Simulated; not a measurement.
# Rh3BTm, PBE: a self-consistent calculation at fixed positions

Program: an electronic-structure code (development build), plane waves with its own PAW datasets. The cell matches entry 1511317 of the Crystallography Open Database, at 1.024 times its volume per atom.

## Input

Lengths are in Å, energies in eV and positions fractional. Keys for the starting density, mixing and convergence are left out.

```yaml
crystal:
  lattice:
    - [4.177919, 0.0, 0.0]
    - [0.0, 4.177919, 0.0]
    - [0.0, 0.0, 4.177919]
  atoms:
    - { symbol: Rh, position: [0.0, 0.5, 0.5] }
    - { symbol: Rh, position: [0.5, 0.0, 0.5] }
    - { symbol: Rh, position: [0.5, 0.5, 0.0] }
    - { symbol: B, position: [0.5, 0.5, 0.5] }
    - { symbol: Tm, position: [0.0, 0.0, 0.0] }
kpoints:
  mp_grid: { grid: [4, 4, 4], shift: [0.0, 0.0, 0.0] }
magnetization:
  spin_polarized: false
scf:
  occupations: { method: fermi_dirac }
  lower_state_search: "off"
hamiltonian:
  pseudopotentials: { kind: paw }
  xc: pbe
basis:
  ecutwfc: 420
```

## Result

- Free energy: -32279.0439 eV per cell, -6455.8088 eV per atom (its zero depends on the PAW datasets)
- Energy extrapolated to zero smearing: -32278.7672 eV per cell
- Valence electrons: 77
- k-points at the start of the run: 10
- Spin: not polarised

Electrons near each atom are the smooth valence density's integral over a sphere (radii in Å: Rh 1.40, B 1.15, Tm 1.40). The spheres may overlap, only waves up to 11 Å⁻¹ are summed, and the values aren't ionic charges.

| Atom | Electrons |
|---|---|
| Rh 1 | 16.44 |
| Rh 2 | 16.44 |
| Rh 3 | 16.44 |
| B 4 | 3.51 |
| Tm 5 | 20.99 |

Long-wave Fourier components of the smooth valence density, as its integral over the cell times exp(-iG·r), in electrons:

| h k l | d, Å | Re | Im |
|---|---|---|---|
| 0 0 1 | 4.178 | 3.21 | 0.00 |
| 0 1 0 | 4.178 | 3.21 | 0.00 |
| 1 0 0 | 4.178 | 3.21 | 0.00 |
| 0 1 1 | 2.954 | 6.33 | 0.00 |
| 0 1 -1 | 2.954 | 6.33 | 0.00 |
| 1 0 1 | 2.954 | 6.33 | 0.00 |
| 1 0 -1 | 2.954 | 6.33 | 0.00 |
| 1 1 0 | 2.954 | 6.33 | 0.00 |
| 1 -1 0 | 2.954 | 6.33 | 0.00 |
| 1 1 1 | 2.412 | 38.4 | 0.00 |
| 1 1 -1 | 2.412 | 38.4 | 0.00 |
| 1 -1 1 | 2.412 | 38.4 | 0.00 |
| 1 -1 -1 | 2.412 | 38.4 | 0.00 |
| 0 0 2 | 2.089 | 33.9 | 0.00 |

This state isn't known to be the ground state.
